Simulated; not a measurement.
# U2N2, r2SCAN +U: a self-consistent calculation at fixed positions

Program: an electronic-structure code (development build), plane waves with its own PAW datasets. The cell is a known structure type with other elements put in, at an estimated volume. It was generated, and needn't be a real material.

## Input

Lengths are in Å, energies in eV and positions fractional. Keys for the starting density, mixing and convergence are left out.

```yaml
crystal:
  lattice:
    - [2.473916, 4.947832, 2.473916]
    - [2.473916, 0.0, 2.473916]
    - [-2.473916, 0.0, 2.473916]
  atoms:
    - { symbol: U, position: [0.0, 0.0, 0.0], spin: 2.0 }
    - { symbol: U, position: [0.5, 0.0, 0.5], spin: 2.0 }
    - { symbol: "N", position: [0.0, 0.5, 0.5] }
    - { symbol: "N", position: [0.5, 0.5, 0.0] }
kpoints:
  mp_grid: { grid: [4, 6, 5], shift: [0.5, 0.5, 0.5] }
magnetization:
  spin_polarized: true
scf:
  occupations: { method: gaussian, width: 0.1308 }
hamiltonian:
  pseudopotentials: { kind: paw }
  xc: r2scan
  hubbard:
    projectors: all-electron-ortho-atomic
    sites: [{ species: U, l: f, u_eff: 4.47 }]
    double_counting: amf
basis:
  ecutwfc: 500
```

## Result

- Free energy: -28978.7449 eV per cell, -7244.6862 eV per atom (its zero depends on the PAW datasets)
- Energy extrapolated to zero smearing: -28978.7410 eV per cell
- Valence electrons: 38
- k-points at the start of the run: 60 (the crystal's symmetry wasn't imposed)
- Spin: collinear
- Total spin moment of the cell: about 1.0 μB

Electrons near each atom are the smooth valence density's integral over a sphere (radii in Å: U 1.40, N 1.02). The spheres may overlap, only waves up to 11 Å⁻¹ are summed, and the values aren't ionic charges. The spin moments are the program's own, from other spheres that don't overlap.

| Atom | Electrons | Spin moment, μB |
|---|---|---|
| U 1 | 11.01 | 0.04 |
| U 2 | 11.20 | 0.85 |
| N 3 | 4.98 | -0.03 |
| N 4 | 4.98 | -0.01 |

Long-wave Fourier components of the smooth valence density, as the integral over the cell of the density times exp(-iG·r), in electrons:

| h k l | d, Å | Re | Im |
|---|---|---|---|
| 1 0 0 | 4.948 | -0.14 | 0.00 |
| 0 0 1 | 3.499 | -0.13 | 0.00 |
| 1 1 0 | 3.499 | -0.17 | 0.00 |
| 0 1 0 | 2.857 | 3.52 | 0.00 |
| 1 0 1 | 2.857 | 3.56 | 0.00 |
| 1 0 -1 | 2.857 | 3.52 | 0.00 |
| 2 1 0 | 2.857 | 3.48 | 0.00 |
| 1 1 -1 | 2.474 | 13.5 | 0.00 |
| 1 1 1 | 2.474 | 13.5 | 0.00 |
| 2 0 0 | 2.474 | 13.5 | 0.00 |
| 0 1 -1 | 2.213 | -0.13 | 0.00 |
| 0 1 1 | 2.213 | -0.16 | 0.00 |
| 2 1 1 | 2.213 | -0.08 | 0.00 |
| 2 1 -1 | 2.213 | -0.19 | 0.00 |

This state isn't known to be the ground state. An open f shell has many self-consistent states, and a run often ends in a higher one.
